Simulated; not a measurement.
# Ni3N3Li3EuBi2ClO4, PBE: a self-consistent calculation at fixed positions

Program: an electronic-structure code (development build), plane waves with its own PAW datasets. The cell is a stack of two films. It was generated, and needn't be a real material.

## Input

Lengths are in Å, energies in eV and positions fractional. Keys for the starting density, mixing and convergence are left out.

```yaml
crystal:
  lattice:
    - [3.591245, -0.068123, -0.107889]
    - [-0.070124, 3.669659, -0.069376]
    - [-0.569365, -0.355675, 19.03768]
  atoms:
    - { symbol: Ni, position: [0.26034, 0.180255, 0.045527] }
    - { symbol: Ni, position: [0.237244, 0.668466, 0.209319] }
    - { symbol: Ni, position: [0.247602, 0.210669, 0.359523] }
    - { symbol: "N", position: [0.757426, 0.205179, 0.048357] }
    - { symbol: "N", position: [0.765727, 0.663714, 0.210396] }
    - { symbol: "N", position: [0.725287, 0.19486, 0.363292] }
    - { symbol: Li, position: [0.73944, 0.7139, 0.107846] }
    - { symbol: Li, position: [0.753243, 0.20413, 0.263595] }
    - { symbol: Li, position: [0.760338, 0.69333, 0.420889] }
    - { symbol: Eu, position: [0.990136, 0.286585, 0.876905] }
    - { symbol: Bi, position: [0.46399, 0.759711, 0.735761] }
    - { symbol: Bi, position: [0.44335, 0.809732, 0.511308] }
    - { symbol: Cl, position: [0.915741, 0.272303, 0.623084] }
    - { symbol: O, position: [0.452222, 0.264368, 0.799976] }
    - { symbol: O, position: [0.969992, 0.763728, 0.799389] }
    - { symbol: O, position: [0.422979, 0.226534, 0.951678] }
    - { symbol: O, position: [0.928303, 0.77494, 0.940297] }
kpoints:
  mp_grid: { grid: [5, 5, 1], shift: [0.5, 0.5, 0.0] }
magnetization:
  spin_polarized: false
scf:
  occupations: { method: fermi_dirac }
  lower_state_search: "off"
hamiltonian:
  pseudopotentials: { kind: paw }
  xc: pbe
basis:
  ecutwfc: 420
```

## Result

- Free energy: -56185.2917 eV per cell, -3305.0172 eV per atom (its zero depends on the PAW datasets)
- Energy extrapolated to zero smearing: -56184.8670 eV per cell
- Valence electrons: 156
- k-points at the start of the run: 13
- Spin: not polarised

Electrons near each atom are the smooth valence density's integral over a sphere (radii in Å: Ni 1.38, N 1.02, Li 1.40, Eu 1.40, Bi 1.40, Cl 1.28, O 0.95). The spheres may overlap, only waves up to 11 Å⁻¹ are summed, and the values aren't ionic charges.

| Atom | Electrons |
|---|---|
| Ni 1 | 18.27 |
| Ni 2 | 18.19 |
| Ni 3 | 18.16 |
| N 4 | 4.73 |
| N 5 | 4.90 |
| N 6 | 4.88 |
| Li 7 | 3.16 |
| Li 8 | 3.43 |
| Li 9 | 3.43 |
| Eu 10 | 15.11 |
| Bi 11 | 12.86 |
| Bi 12 | 12.73 |
| Cl 13 | 6.16 |
| O 14 | 5.73 |
| O 15 | 5.74 |
| O 16 | 5.54 |
| O 17 | 5.49 |

Long-wave Fourier components of the smooth valence density, as its integral over the cell times exp(-iG·r), in electrons:

| h k l | d, Å | Re | Im |
|---|---|---|---|
| 0 0 1 | 19.001 | 18.4 | -4.87 |
| 0 0 2 | 9.501 | -5.26 | 18.0 |
| 0 0 3 | 6.334 | -1.09 | -5.05 |
| 0 0 4 | 4.750 | 7.44 | -6.78 |
| 0 0 5 | 3.800 | 15.3 | 2.27 |
| 0 1 0 | 3.666 | 4.63 | -13.8 |
| 0 1 -1 | 3.626 | 0.59 | -17.0 |
| 1 0 0 | 3.584 | -2.09 | -29.1 |
| 0 1 1 | 3.573 | -4.07 | -12.5 |
| 1 0 -1 | 3.562 | 31.0 | -4.92 |
| 1 0 1 | 3.484 | -2.51 | -4.40 |
| 0 1 -2 | 3.466 | -9.37 | -25.8 |
| 1 0 -2 | 3.423 | -2.03 | -8.86 |
| 0 1 2 | 3.376 | 40.2 | -18.4 |

This state isn't known to be the ground state.
